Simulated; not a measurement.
# Ba2CuBrO2, a composed functional: a self-consistent calculation at fixed positions

Program: an electronic-structure code (development build), plane waves with its own PAW datasets. The cell is strained, with displaced atoms. It was generated, and needn't be a real material.

## Input

Lengths are in Å, energies in eV and positions fractional. Keys for the starting density, mixing and convergence are left out.

```yaml
crystal:
  lattice:
    - [4.324965, 0.001907, 0.004083]
    - [-2.160831, 3.741474, -0.000754]
    - [-2.15258, 1.249927, 9.908546]
  atoms:
    - { symbol: Ba, position: [0.744736, 0.24443, 0.244227] }
    - { symbol: Ba, position: [0.243136, 0.75775, 0.757938] }
    - { symbol: Cu, position: [0.517469, 0.496459, 0.505165], spin: 1.0 }
    - { symbol: Br, position: [0.024666, 0.026613, 0.005885] }
    - { symbol: O, position: [0.437463, 0.574822, 0.308248] }
    - { symbol: O, position: [0.58973, 0.447852, 0.680721] }
kpoints:
  mp_grid: { grid: [3, 3, 1], shift: [0, 0, 0] }
magnetization:
  spin_polarized: true
scf:
  occupations: { method: fermi_dirac }
hamiltonian:
  pseudopotentials: { kind: paw }
  xc: { preset: r2scan0, exx: 0.193 }
basis:
  ecutwfc: 500
```

## Result

The hybrid ran on the mesh above. Its free energy and density were then corrected to a 5×5×2 mesh, by adding the change that an r2SCAN run showed between the two meshes.

- Free energy: -22495.9142 eV per cell, -3749.3190 eV per atom (its zero depends on the PAW datasets)
- Valence electrons: 58
- k-points at the start of the run: 5
- Spin: collinear, with every site's spin moment under 0.01 μB

Electrons near each atom are the smooth valence density's integral over a sphere (radii in Å: Ba 1.40, Cu 1.40, Br 1.40, O 0.95). The spheres may overlap, only waves up to 11 Å⁻¹ are summed, and the values aren't ionic charges.

| Atom | Electrons |
|---|---|
| Ba 1 | 7.38 |
| Ba 2 | 7.36 |
| Cu 3 | 19.07 |
| Br 4 | 6.13 |
| O 5 | 5.66 |
| O 6 | 5.74 |

Long-wave Fourier components of the smooth valence density, as its integral over the cell times exp(-iG·r), in electrons:

| h k l | d, Å | Re | Im |
|---|---|---|---|
| 0 0 1 | 9.910 | -15.8 | 0.14 |
| 0 0 2 | 4.955 | 1.57 | -1.85 |
| 1 0 0 | 3.718 | -20.9 | 1.91 |
| 1 -1 -1 | 3.713 | -22.5 | 2.21 |
| 0 1 0 | 3.713 | -21.0 | -0.35 |
| 1 -1 0 | 3.631 | 16.7 | -2.51 |
| 1 0 -1 | 3.631 | 18.1 | -3.04 |
| 0 1 1 | 3.630 | 17.6 | -1.08 |
| 1 0 1 | 3.348 | 26.0 | -2.54 |
| 0 1 -1 | 3.342 | 26.9 | 0.36 |
| 1 -1 -2 | 3.341 | 27.9 | -0.35 |
| 0 0 3 | 3.303 | -3.67 | 2.11 |
| 1 -1 1 | 3.170 | -7.07 | 2.46 |
| 0 1 2 | 3.168 | -9.25 | -0.11 |

This state isn't known to be the ground state.
